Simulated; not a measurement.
# Nb4Co2Si2O8, PBE: a self-consistent calculation at fixed positions

Program: an electronic-structure code (development build), plane waves with its own PAW datasets. The cell is a known structure type with other elements put in, then strained and with its atoms displaced. It was generated, and needn't be a real material.

## Input

Lengths are in Å, energies in eV and positions fractional. Keys for the starting density, mixing and convergence are left out.

```yaml
crystal:
  lattice:
    - [6.448847, 0.006575, 0.014621]
    - [0.005605, 5.479751, 0.0049]
    - [0.011581, 0.004553, 5.11459]
  atoms:
    - { symbol: Nb, position: [0.236269, 0.343068, 0.011043] }
    - { symbol: Nb, position: [0.255109, 0.663241, 0.51342] }
    - { symbol: Nb, position: [0.756005, 0.325136, 0.993605] }
    - { symbol: Nb, position: [0.770532, 0.662381, 0.518645] }
    - { symbol: Co, position: [0.502494, 0.818129, 0.01516] }
    - { symbol: Co, position: [0.995473, 0.191697, 0.50653] }
    - { symbol: Si, position: [0.002506, 0.854712, 0.993394] }
    - { symbol: Si, position: [0.52719, 0.1522, 0.509179] }
    - { symbol: O, position: [0.20194, 0.70367, 0.897871] }
    - { symbol: O, position: [0.295836, 0.349955, 0.394308] }
    - { symbol: O, position: [0.740485, 0.690073, 0.889091] }
    - { symbol: O, position: [0.707357, 0.310628, 0.387852] }
    - { symbol: O, position: [0.002558, 0.127114, 0.932415] }
    - { symbol: O, position: [0.502516, 0.869905, 0.411777] }
    - { symbol: O, position: [0.508008, 0.180735, 0.856274] }
    - { symbol: O, position: [0.997936, 0.812678, 0.347795] }
kpoints:
  mp_grid: { grid: [3, 4, 4], shift: [0.0, 0.5, 0.5] }
magnetization:
  spin_polarized: false
scf:
  occupations: { method: fermi_dirac }
  lower_state_search: "off"
hamiltonian:
  pseudopotentials: { kind: paw }
  xc: pbe
basis:
  ecutwfc: 420
```

## Result

- Free energy: -34265.3368 eV per cell, -2141.5835 eV per atom (its zero depends on the PAW datasets)
- Energy extrapolated to zero smearing: -34265.1566 eV per cell
- Valence electrons: 142
- k-points at the start of the run: 24
- Spin: not polarised

Electrons near each atom are the smooth valence density's integral over a sphere (radii in Å: Nb 1.40, Co 1.39, Si 1.40, O 0.95). The spheres may overlap, only waves up to 11 Å⁻¹ are summed, and the values aren't ionic charges.

| Atom | Electrons |
|---|---|
| Nb 1 | 11.85 |
| Nb 2 | 12.12 |
| Nb 3 | 12.01 |
| Nb 4 | 12.03 |
| Co 5 | 17.07 |
| Co 6 | 16.57 |
| Si 7 | 6.41 |
| Si 8 | 6.13 |
| O 9 | 5.96 |
| O 10 | 5.88 |
| O 11 | 5.87 |
| O 12 | 5.97 |
| O 13 | 6.08 |
| O 14 | 5.92 |
| O 15 | 5.86 |
| O 16 | 5.88 |

Long-wave Fourier components of the smooth valence density, as its integral over the cell times exp(-iG·r), in electrons:

| h k l | d, Å | Re | Im |
|---|---|---|---|
| 1 0 0 | 6.449 | 0.81 | 1.73 |
| 0 1 0 | 5.480 | -3.44 | 0.36 |
| 0 0 1 | 5.114 | 0.68 | 0.34 |
| 1 1 0 | 4.180 | 0.75 | -16.2 |
| 1 -1 0 | 4.172 | -2.67 | 20.2 |
| 1 0 1 | 4.016 | -20.2 | 0.78 |
| 1 0 -1 | 3.998 | -17.1 | -1.48 |
| 0 1 1 | 3.742 | 2.20 | 1.57 |
| 0 1 -1 | 3.736 | 3.10 | 2.21 |
| 1 1 1 | 3.243 | -5.94 | -2.73 |
| 1 -1 1 | 3.235 | -4.50 | 0.98 |
| 1 -1 -1 | 3.230 | -7.88 | 1.63 |
| 1 1 -1 | 3.230 | -8.06 | -2.29 |
| 2 0 0 | 3.224 | 2.00 | -2.10 |

This state isn't known to be the ground state.
